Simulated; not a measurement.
# Pd4Ba2Cd8, a composed functional: a self-consistent calculation at fixed positions

Program: an electronic-structure code (development build), plane waves with its own PAW datasets. The cell is a known structure type with other elements put in, at an estimated volume. It was generated, and needn't be a real material.

## Input

Lengths are in Å, energies in eV and positions fractional. Keys for the starting density, mixing and convergence are left out.

```yaml
crystal:
  lattice:
    - [8.263012, 0.0, 0.0]
    - [0.0, 8.263012, 0.0]
    - [0.0, 0.0, 4.404361]
  atoms:
    - { symbol: Pd, position: [0.27762, 0.27762, 0.0] }
    - { symbol: Pd, position: [0.22238, 0.77762, 0.5] }
    - { symbol: Pd, position: [0.72238, 0.72238, 0.0] }
    - { symbol: Pd, position: [0.77762, 0.22238, 0.5] }
    - { symbol: Ba, position: [0.0, 0.0, 0.0] }
    - { symbol: Ba, position: [0.5, 0.5, 0.5] }
    - { symbol: Cd, position: [0.84349, 0.4097, 0.0] }
    - { symbol: Cd, position: [0.0903, 0.34349, 0.5] }
    - { symbol: Cd, position: [0.15651, 0.5903, 0.0] }
    - { symbol: Cd, position: [0.9097, 0.65651, 0.5] }
    - { symbol: Cd, position: [0.34349, 0.0903, 0.5] }
    - { symbol: Cd, position: [0.5903, 0.15651, 0.0] }
    - { symbol: Cd, position: [0.65651, 0.9097, 0.5] }
    - { symbol: Cd, position: [0.4097, 0.84349, 0.0] }
kpoints:
  mp_grid: { grid: [2, 2, 4], shift: [0.5, 0.5, 0.0] }
magnetization:
  spin_polarized: false
scf:
  occupations: { method: fermi_dirac }
  lower_state_search: "off"
hamiltonian:
  pseudopotentials: { kind: paw }
  xc: { exchange: b88, correlation: pbe }
basis:
  ecutwfc: 420
```

## Result

- Free energy: -106101.4503 eV per cell, -7578.6750 eV per atom (its zero depends on the PAW datasets)
- Energy extrapolated to zero smearing: -106101.3799 eV per cell
- Valence electrons: 252
- k-points at the start of the run: 3
- Spin: not polarised

Electrons near each atom are the smooth valence density's integral over a sphere (radii in Å: Pd 1.40, Ba 1.40, Cd 1.40). The spheres may overlap, only waves up to 11 Å⁻¹ are summed, and the values aren't ionic charges.

| Atom | Electrons |
|---|---|
| Pd 1 | 17.36 |
| Pd 2 | 17.36 |
| Pd 3 | 17.36 |
| Pd 4 | 17.36 |
| Ba 5 | 7.40 |
| Ba 6 | 7.40 |
| Cd 7 | 18.86 |
| Cd 8 | 18.86 |
| Cd 9 | 18.86 |
| Cd 10 | 18.86 |
| Cd 11 | 18.86 |
| Cd 12 | 18.86 |
| Cd 13 | 18.86 |
| Cd 14 | 18.86 |

Long-wave Fourier components of the smooth valence density, as its integral over the cell times exp(-iG·r), in electrons:

| h k l | d, Å | Re | Im |
|---|---|---|---|
| 1 1 0 | 5.843 | -50.1 | 0.00 |
| 1 -1 0 | 5.843 | -50.1 | 0.00 |
| 0 2 0 | 4.131 | -40.5 | 0.00 |
| 2 0 0 | 4.131 | -40.5 | 0.00 |
| 0 1 1 | 3.887 | -17.4 | 0.00 |
| 0 1 -1 | 3.887 | -17.4 | 0.00 |
| 1 0 1 | 3.887 | -17.4 | 0.00 |
| 1 0 -1 | 3.887 | -17.4 | 0.00 |
| 1 2 0 | 3.695 | 2.37 | 0.00 |
| 1 -2 0 | 3.695 | -2.37 | 0.00 |
| 2 1 0 | 3.695 | 2.37 | 0.00 |
| 2 -1 0 | 3.695 | -2.37 | 0.00 |
| 1 1 1 | 3.517 | 2.29 | 0.00 |
| 1 1 -1 | 3.517 | 2.29 | 0.00 |

This state isn't known to be the ground state.
